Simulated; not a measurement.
# Mn4Ge4Er4, PBE: a self-consistent calculation at fixed positions

Program: an electronic-structure code (development build), plane waves with its own PAW datasets. The cell is strained, with displaced atoms. It was generated, and needn't be a real material.

## Input

Lengths are in Å, energies in eV and positions fractional. Keys for the starting density, mixing and convergence are left out.

```yaml
crystal:
  lattice:
    - [6.93153, -0.048987, -0.089417]
    - [-0.028631, 4.119387, -0.002137]
    - [-0.103665, -0.004239, 7.614402]
  atoms:
    - { symbol: Mn, position: [0.125366, 0.240351, 0.035614] }
    - { symbol: Mn, position: [0.376846, 0.782602, 0.547569] }
    - { symbol: Mn, position: [0.641076, 0.273423, 0.460371] }
    - { symbol: Mn, position: [0.851189, 0.788907, 0.916388] }
    - { symbol: Ge, position: [0.241148, 0.213032, 0.349145] }
    - { symbol: Ge, position: [0.218369, 0.750585, 0.888621] }
    - { symbol: Ge, position: [0.799904, 0.229048, 0.12514] }
    - { symbol: Ge, position: [0.722972, 0.723727, 0.624049] }
    - { symbol: Er, position: [0.99351, 0.263618, 0.686241] }
    - { symbol: Er, position: [0.464366, 0.707457, 0.207071] }
    - { symbol: Er, position: [0.507458, 0.260684, 0.794764] }
    - { symbol: Er, position: [0.934455, 0.739904, 0.306735] }
kpoints:
  mp_grid: { grid: [3, 5, 3], shift: [0.0, 0.0, 0.5] }
magnetization:
  spin_polarized: false
scf:
  occupations: { method: fermi_dirac }
  lower_state_search: "off"
hamiltonian:
  pseudopotentials: { kind: paw }
  xc: pbe
basis:
  ecutwfc: 420
```

## Result

- Free energy: -81120.8669 eV per cell, -6760.0722 eV per atom (its zero depends on the PAW datasets)
- Energy extrapolated to zero smearing: -81119.6889 eV per cell
- Valence electrons: 204
- k-points at the start of the run: 23
- Spin: not polarised

Electrons near each atom are the smooth valence density's integral over a sphere (radii in Å: Mn 1.40, Ge 1.40, Er 1.40). The spheres may overlap, only waves up to 11 Å⁻¹ are summed, and the values aren't ionic charges.

| Atom | Electrons |
|---|---|
| Mn 1 | 14.70 |
| Mn 2 | 14.49 |
| Mn 3 | 14.61 |
| Mn 4 | 14.59 |
| Ge 5 | 13.12 |
| Ge 6 | 13.20 |
| Ge 7 | 13.29 |
| Ge 8 | 13.51 |
| Er 9 | 20.19 |
| Er 10 | 20.14 |
| Er 11 | 20.15 |
| Er 12 | 20.23 |

Long-wave Fourier components of the smooth valence density, as its integral over the cell times exp(-iG·r), in electrons:

| h k l | d, Å | Re | Im |
|---|---|---|---|
| 0 0 1 | 7.612 | -2.84 | 1.96 |
| 1 0 0 | 6.929 | 3.26 | 7.19 |
| 1 0 -1 | 5.193 | 18.2 | -6.03 |
| 1 0 1 | 5.058 | 11.9 | -8.38 |
| 0 1 0 | 4.119 | -1.61 | -0.79 |
| 0 0 2 | 3.806 | -17.3 | 2.67 |
| 0 1 -1 | 3.625 | -13.2 | -2.61 |
| 0 1 1 | 3.621 | 18.9 | -0.75 |
| 1 -1 0 | 3.563 | 7.55 | 2.57 |
| 1 1 0 | 3.519 | 3.10 | -9.88 |
| 2 0 0 | 3.465 | 12.7 | 15.6 |
| 1 0 -2 | 3.374 | -12.1 | -4.93 |
| 1 0 2 | 3.299 | 16.5 | -0.42 |
| 1 -1 -1 | 3.242 | -0.13 | 12.5 |

This state isn't known to be the ground state.
